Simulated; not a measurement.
# In2Sb2, PBE with spin-orbit coupling: a self-consistent calculation at fixed positions

Program: an electronic-structure code (development build), plane waves with its own PAW datasets. The cell is a crystal's, with a point defect. It was generated, and needn't be a real material.

## Input

Lengths are in Å, energies in eV and positions fractional. Keys for the starting density, mixing and convergence are left out.

```yaml
crystal:
  lattice:
    - [5.628361, -0.094129, -0.093394]
    - [-0.088279, 5.245975, -0.044129]
    - [-0.050082, -0.025232, 2.882202]
  atoms:
    - { symbol: In, position: [0.989191, 0.520276, 0.165014] }
    - { symbol: Sb, position: [0.508877, 0.032903, 0.805127] }
    - { symbol: In, position: [0.020823, 0.000379, 0.986488] }
    - { symbol: Sb, position: [0.493475, 0.471773, 0.004372] }
kpoints:
  mp_grid: { grid: [3, 4, 6], shift: [0.5, 0.5, 0.5] }
magnetization:
  noncollinear: true
  spin_orbit: true
scf:
  occupations: { method: fermi_dirac, width: 0.0221 }
hamiltonian:
  pseudopotentials: { kind: paw_fr }
  xc: pbe
basis:
  ecutwfc: 420
```

## Result

- Free energy: -24169.7517 eV per cell, -6042.4379 eV per atom (its zero depends on the PAW datasets)
- Energy extrapolated to zero smearing: -24169.7501 eV per cell
- Valence electrons: 56
- k-points at the start of the run: 36
- Spin: spinor wavefunctions, with every site's spin moment under 0.01 μB

Electrons near each atom are the smooth valence density's integral over a sphere (radii in Å: In 1.40, Sb 1.40). The spheres may overlap, only waves up to 11 Å⁻¹ are summed, and the values aren't ionic charges.

| Atom | Electrons |
|---|---|
| In 1 | 11.74 |
| Sb 2 | 13.50 |
| In 3 | 11.73 |
| Sb 4 | 13.50 |

Long-wave Fourier components of the smooth valence density, as its integral over the cell times exp(-iG·r), in electrons:

| h k l | d, Å | Re | Im |
|---|---|---|---|
| 1 0 0 | 5.623 | -3.48 | -0.49 |
| 0 1 0 | 5.243 | 0.02 | -3.36 |
| 1 -1 0 | 3.902 | 0.11 | -6.00 |
| 1 1 0 | 3.772 | 0.04 | 4.32 |
| 0 0 1 | 2.881 | 22.5 | 2.21 |
| 2 0 0 | 2.812 | 30.6 | -1.12 |
| 0 2 0 | 2.622 | 27.6 | -2.13 |
| 1 0 -1 | 2.600 | -0.71 | 11.4 |
| 0 1 -1 | 2.544 | -3.99 | -14.7 |
| 1 0 1 | 2.529 | -0.61 | -12.7 |
| 2 -1 0 | 2.514 | 0.00 | -1.79 |
| 0 1 1 | 2.506 | 0.29 | 11.6 |
| 2 1 0 | 2.444 | -0.34 | -5.85 |
| 1 -2 0 | 2.408 | -2.00 | 0.84 |

This state isn't known to be the ground state.
